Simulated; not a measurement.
# Mg2Mo2N4, PBE: a self-consistent calculation at fixed positions

Program: an electronic-structure code (development build), plane waves with its own PAW datasets. The cell is strained, with displaced atoms. It was generated, and needn't be a real material.

## Input

Lengths are in Å, energies in eV and positions fractional. Keys for the starting density, mixing and convergence are left out.

```yaml
crystal:
  lattice:
    - [2.897129, -0.032143, -0.010523]
    - [-1.476396, 2.55485, 0.021163]
    - [-0.038142, 0.066551, 10.5862]
  atoms:
    - { symbol: Mg, position: [0.022095, 0.00589, 0.000741] }
    - { symbol: Mg, position: [0.993198, 0.000647, 0.501612] }
    - { symbol: Mo, position: [0.321609, 0.65931, 0.751604] }
    - { symbol: Mo, position: [0.657728, 0.329998, 0.250348] }
    - { symbol: "N", position: [0.341565, 0.672517, 0.141715] }
    - { symbol: "N", position: [0.672483, 0.331959, 0.636786] }
    - { symbol: "N", position: [0.331177, 0.676754, 0.360236] }
    - { symbol: "N", position: [0.668349, 0.334151, 0.864463] }
kpoints:
  mp_grid: { grid: [7, 7, 2], shift: [0.5, 0.5, 0.0] }
magnetization:
  spin_polarized: false
scf:
  occupations: { method: fermi_dirac }
  lower_state_search: "off"
hamiltonian:
  pseudopotentials: { kind: paw }
  xc: pbe
basis:
  ecutwfc: 420
```

## Result

- Free energy: -15301.7936 eV per cell, -1912.7242 eV per atom (its zero depends on the PAW datasets)
- Energy extrapolated to zero smearing: -15301.7876 eV per cell
- Valence electrons: 68
- k-points at the start of the run: 50
- Spin: not polarised

Electrons near each atom are the smooth valence density's integral over a sphere (radii in Å: Mg 1.40, Mo 1.40, N 1.02). The spheres may overlap, only waves up to 11 Å⁻¹ are summed, and the values aren't ionic charges.

| Atom | Electrons |
|---|---|
| Mg 1 | 9.48 |
| Mg 2 | 9.48 |
| Mo 3 | 13.48 |
| Mo 4 | 13.62 |
| N 5 | 5.13 |
| N 6 | 5.09 |
| N 7 | 5.12 |
| N 8 | 5.11 |

Long-wave Fourier components of the smooth valence density, as the integral over the cell of the density times exp(-iG·r), in electrons:

| h k l | d, Å | Re | Im |
|---|---|---|---|
| 0 0 1 | 10.585 | 0.09 | -0.14 |
| 0 0 2 | 5.293 | -8.20 | 0.05 |
| 0 0 3 | 3.529 | -0.22 | 0.69 |
| 0 0 4 | 2.646 | 15.1 | -0.49 |
| 1 -1 0 | 2.540 | 0.61 | -0.59 |
| 0 1 0 | 2.538 | 1.04 | -0.35 |
| 1 0 0 | 2.492 | 1.14 | -0.88 |
| 1 -1 -1 | 2.477 | 3.34 | -0.69 |
| 0 1 1 | 2.475 | -2.91 | -0.64 |
| 1 -1 1 | 2.463 | -3.00 | -1.10 |
| 0 1 -1 | 2.461 | 2.71 | 0.24 |
| 1 0 1 | 2.426 | 2.72 | -0.23 |
| 1 0 -1 | 2.426 | -3.15 | -2.09 |
| 1 -1 -2 | 2.301 | 18.6 | -0.05 |

This state isn't known to be the ground state.
